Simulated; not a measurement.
# RuN5, PBE: a self-consistent calculation at fixed positions

Program: an electronic-structure code (development build), plane waves with its own PAW datasets. The system is an isolated atom, molecule or cluster in a periodic box.

## Input

Lengths are in Å, energies in eV and positions fractional. Keys for the starting density, mixing and convergence are left out.

```yaml
crystal:
  lattice:
    - [11.158698, 0.0, 0.0]
    - [0.0, 11.158698, 0.0]
    - [0.0, 0.0, 11.158698]
  atoms:
    - { symbol: Ru, position: [0.5, 0.5, 0.5] }
    - { symbol: "N", position: [0.66599265, 0.5, 0.5] }
    - { symbol: "N", position: [0.417003675, 0.643753852, 0.5] }
    - { symbol: "N", position: [0.417003675, 0.356246148, 0.5] }
    - { symbol: "N", position: [0.5, 0.5, 0.66599265] }
    - { symbol: "N", position: [0.5, 0.5, 0.33400735] }
kpoints:
  mp_grid: { grid: [1, 1, 1], shift: [0.0, 0.0, 0.0] }
magnetization:
  spin_polarized: false
scf:
  occupations: { method: fermi_dirac, width: 0.021 }
  lower_state_search: "off"
hamiltonian:
  pseudopotentials: { kind: paw }
  xc: pbe
basis:
  ecutwfc: 420
```

## Result

- Free energy: -7778.5751 eV per cell, -1296.4292 eV per atom (its zero depends on the PAW datasets)
- Energy extrapolated to zero smearing: -7778.5283 eV per cell
- Valence electrons: 41
- k-points at the start of the run: 1
- Spin: not polarised

Electrons near each atom are the smooth valence density's integral over a sphere (radii in Å: Ru 1.40, N 1.02). The spheres may overlap, only waves up to 11 Å⁻¹ are summed, and the values aren't ionic charges.

| Atom | Electrons |
|---|---|
| Ru 1 | 16.56 |
| N 2 | 4.43 |
| N 3 | 4.43 |
| N 4 | 4.43 |
| N 5 | 4.42 |
| N 6 | 4.42 |

Long-wave Fourier components of the smooth valence density, as its integral over the cell times exp(-iG·r), in electrons:

| h k l | d, Å | Re | Im |
|---|---|---|---|
| 0 0 1 | 11.159 | -34.6 | 0.00 |
| 0 1 0 | 11.159 | -35.7 | 0.00 |
| 1 0 0 | 11.159 | -35.7 | -0.65 |
| 0 1 1 | 7.890 | 29.7 | 0.00 |
| 0 1 -1 | 7.890 | 29.7 | 0.00 |
| 1 0 1 | 7.890 | 29.7 | 0.63 |
| 1 0 -1 | 7.890 | 29.7 | 0.63 |
| 1 1 0 | 7.890 | 31.2 | -1.17 |
| 1 -1 0 | 7.890 | 31.2 | -1.17 |
| 1 1 1 | 6.442 | -25.5 | 1.14 |
| 1 1 -1 | 6.442 | -25.5 | 1.14 |
| 1 -1 1 | 6.442 | -25.5 | 1.14 |
| 1 -1 -1 | 6.442 | -25.5 | 1.14 |
| 0 0 2 | 5.579 | 22.3 | 0.00 |

This state isn't known to be the ground state.
